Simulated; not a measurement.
# Sn2Ca6H4, PBE: a self-consistent calculation at fixed positions

Program: an electronic-structure code (development build), plane waves with its own PAW datasets. The cell is strained, with displaced atoms. It was generated, and needn't be a real material.

## Input

Lengths are in Å, energies in eV and positions fractional. Keys for the starting density, mixing and convergence are left out.

```yaml
crystal:
  lattice:
    - [4.435431, 5.702613, -0.064735]
    - [4.517534, -5.766629, -0.178168]
    - [0.143013, -0.052073, -5.219837]
  atoms:
    - { symbol: Sn, position: [0.693091, 0.29882, 0.743622] }
    - { symbol: Sn, position: [0.31134, 0.689159, 0.240683] }
    - { symbol: Ca, position: [0.093626, 0.877856, 0.750737] }
    - { symbol: Ca, position: [0.898875, 0.116817, 0.250792] }
    - { symbol: Ca, position: [0.599447, 0.816844, 0.732847] }
    - { symbol: Ca, position: [0.411529, 0.176514, 0.25903] }
    - { symbol: Ca, position: [0.809021, 0.583273, 0.254832] }
    - { symbol: Ca, position: [0.204179, 0.419791, 0.749277] }
    - { symbol: H, position: [0.15752, 0.146505, 0.98489] }
    - { symbol: H, position: [0.860663, 0.858663, 0.502116] }
    - { symbol: H, position: [0.851324, 0.85028, 0.996762] }
    - { symbol: H, position: [0.132046, 0.150728, 0.497522] }
kpoints:
  mp_grid: { grid: [3, 3, 4], shift: [0.0, 0.5, 0.0] }
magnetization:
  spin_polarized: false
scf:
  occupations: { method: fermi_dirac }
  lower_state_search: "off"
hamiltonian:
  pseudopotentials: { kind: paw }
  xc: pbe
basis:
  ecutwfc: 420
```

## Result

- Free energy: -23020.3812 eV per cell, -1918.3651 eV per atom (its zero depends on the PAW datasets)
- Energy extrapolated to zero smearing: -23020.3702 eV per cell
- Valence electrons: 92
- k-points at the start of the run: 19
- Spin: not polarised

Electrons near each atom are the smooth valence density's integral over a sphere (radii in Å: Sn 1.40, Ca 1.40, H 0.66). The spheres may overlap, only waves up to 11 Å⁻¹ are summed, and the values aren't ionic charges.

| Atom | Electrons |
|---|---|
| Sn 1 | 12.28 |
| Sn 2 | 12.28 |
| Ca 3 | 8.48 |
| Ca 4 | 8.48 |
| Ca 5 | 8.44 |
| Ca 6 | 8.41 |
| Ca 7 | 8.41 |
| Ca 8 | 8.41 |
| H 9 | 0.67 |
| H 10 | 0.70 |
| H 11 | 0.69 |
| H 12 | 0.68 |

Long-wave Fourier components of the smooth valence density, as its integral over the cell times exp(-iG·r), in electrons:

| h k l | d, Å | Re | Im |
|---|---|---|---|
| 0 1 0 | 7.098 | -1.17 | 0.16 |
| 1 0 0 | 7.006 | -1.32 | 0.71 |
| 1 -1 0 | 5.733 | -5.38 | 0.77 |
| 0 0 1 | 5.213 | -1.35 | 0.10 |
| 1 1 0 | 4.471 | 11.8 | 1.83 |
| 0 1 1 | 4.317 | 4.01 | 0.96 |
| 1 0 1 | 4.245 | -5.30 | -1.21 |
| 1 0 -1 | 4.122 | 6.39 | -1.70 |
| 0 1 -1 | 4.096 | -4.59 | 0.34 |
| 1 -1 -1 | 3.895 | -0.13 | -0.40 |
| 1 -1 1 | 3.821 | -0.54 | 0.92 |
| 0 2 0 | 3.549 | -16.0 | -1.50 |
| 1 -2 0 | 3.532 | 15.8 | -2.10 |
| 2 0 0 | 3.503 | -15.4 | 1.09 |

This state isn't known to be the ground state.
